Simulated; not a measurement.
# S8Y4K2Cu2, a composed functional: a self-consistent calculation at fixed positions

Program: an electronic-structure code (development build), plane waves with its own PAW datasets. The cell is strained, with displaced atoms. It was generated, and needn't be a real material.

## Input

Lengths are in Å, energies in eV and positions fractional. Keys for the starting density, mixing and convergence are left out.

```yaml
crystal:
  lattice:
    - [4.01991, -0.077651, 0.110138]
    - [2.14121, -6.69298, -0.244427]
    - [-0.381346, -0.61349, -13.490954]
  atoms:
    - { symbol: S, position: [0.208772, 0.449578, 0.393647] }
    - { symbol: S, position: [0.658645, 0.562173, 0.889095] }
    - { symbol: S, position: [0.704717, 0.550151, 0.59062] }
    - { symbol: S, position: [0.257054, 0.476167, 0.104438] }
    - { symbol: "Y", position: [0.401245, 0.272901, 0.919857] }
    - { symbol: "Y", position: [0.747421, 0.742865, 0.436736] }
    - { symbol: "Y", position: [0.576955, 0.709213, 0.050264] }
    - { symbol: "Y", position: [0.390982, 0.286901, 0.56605] }
    - { symbol: S, position: [0.027313, 0.020374, 0.002238] }
    - { symbol: S, position: [0.050456, 0.967827, 0.501918] }
    - { symbol: K, position: [0.135684, 0.759765, 0.744606] }
    - { symbol: K, position: [0.863157, 0.262123, 0.256347] }
    - { symbol: S, position: [0.440064, 0.139681, 0.739835] }
    - { symbol: S, position: [0.565082, 0.863444, 0.243665] }
    - { symbol: Cu, position: [0.872189, 0.316481, 0.755392] }
    - { symbol: Cu, position: [0.143883, 0.67409, 0.249885] }
kpoints:
  mp_grid: { grid: [5, 3, 2], shift: [0.5, 0.0, 0.0] }
magnetization:
  spin_polarized: false
scf:
  occupations: { method: fermi_dirac }
  lower_state_search: "off"
hamiltonian:
  pseudopotentials: { kind: paw }
  xc: { exchange: { pbe: 0.43, rpw86: 0.57 }, correlation: pbe }
basis:
  ecutwfc: 420
```

## Result

- Free energy: -39165.8466 eV per cell, -2447.8654 eV per atom (its zero depends on the PAW datasets)
- Energy extrapolated to zero smearing: -39165.8453 eV per cell
- Valence electrons: 148
- k-points at the start of the run: 16
- Spin: not polarised

Electrons near each atom are the smooth valence density's integral over a sphere (radii in Å: S 1.32, Y 1.40, K 1.40, Cu 1.40). The spheres may overlap, only waves up to 11 Å⁻¹ are summed, and the values aren't ionic charges.

| Atom | Electrons |
|---|---|
| S 1 | 5.59 |
| S 2 | 5.53 |
| S 3 | 5.53 |
| S 4 | 5.49 |
| Y 5 | 8.87 |
| Y 6 | 9.16 |
| Y 7 | 9.02 |
| Y 8 | 8.99 |
| S 9 | 5.39 |
| S 10 | 5.40 |
| K 11 | 7.89 |
| K 12 | 7.86 |
| S 13 | 5.55 |
| S 14 | 5.42 |
| Cu 15 | 18.57 |
| Cu 16 | 18.63 |

Long-wave Fourier components of the smooth valence density, as the integral over the cell of the density times exp(-iG·r), in electrons:

| h k l | d, Å | Re | Im |
|---|---|---|---|
| 0 0 1 | 13.433 | -0.67 | 1.55 |
| 0 0 2 | 6.716 | -20.7 | 2.47 |
| 0 1 0 | 6.629 | -24.4 | 1.17 |
| 0 1 1 | 6.174 | 33.6 | 0.94 |
| 0 1 -1 | 5.739 | -35.0 | -2.49 |
| 0 1 2 | 4.951 | 11.5 | 3.37 |
| 0 1 -2 | 4.515 | 7.43 | 3.45 |
| 0 0 3 | 4.478 | -1.75 | 1.71 |
| 1 1 0 | 3.887 | 6.51 | 2.21 |
| 0 1 3 | 3.880 | -0.63 | -0.84 |
| 1 0 0 | 3.796 | 10.7 | -1.63 |
| 1 1 -1 | 3.764 | -12.5 | -8.84 |
| 1 0 -1 | 3.733 | 6.61 | 1.43 |
| 1 1 1 | 3.705 | 25.3 | -4.22 |

This state isn't known to be the ground state.
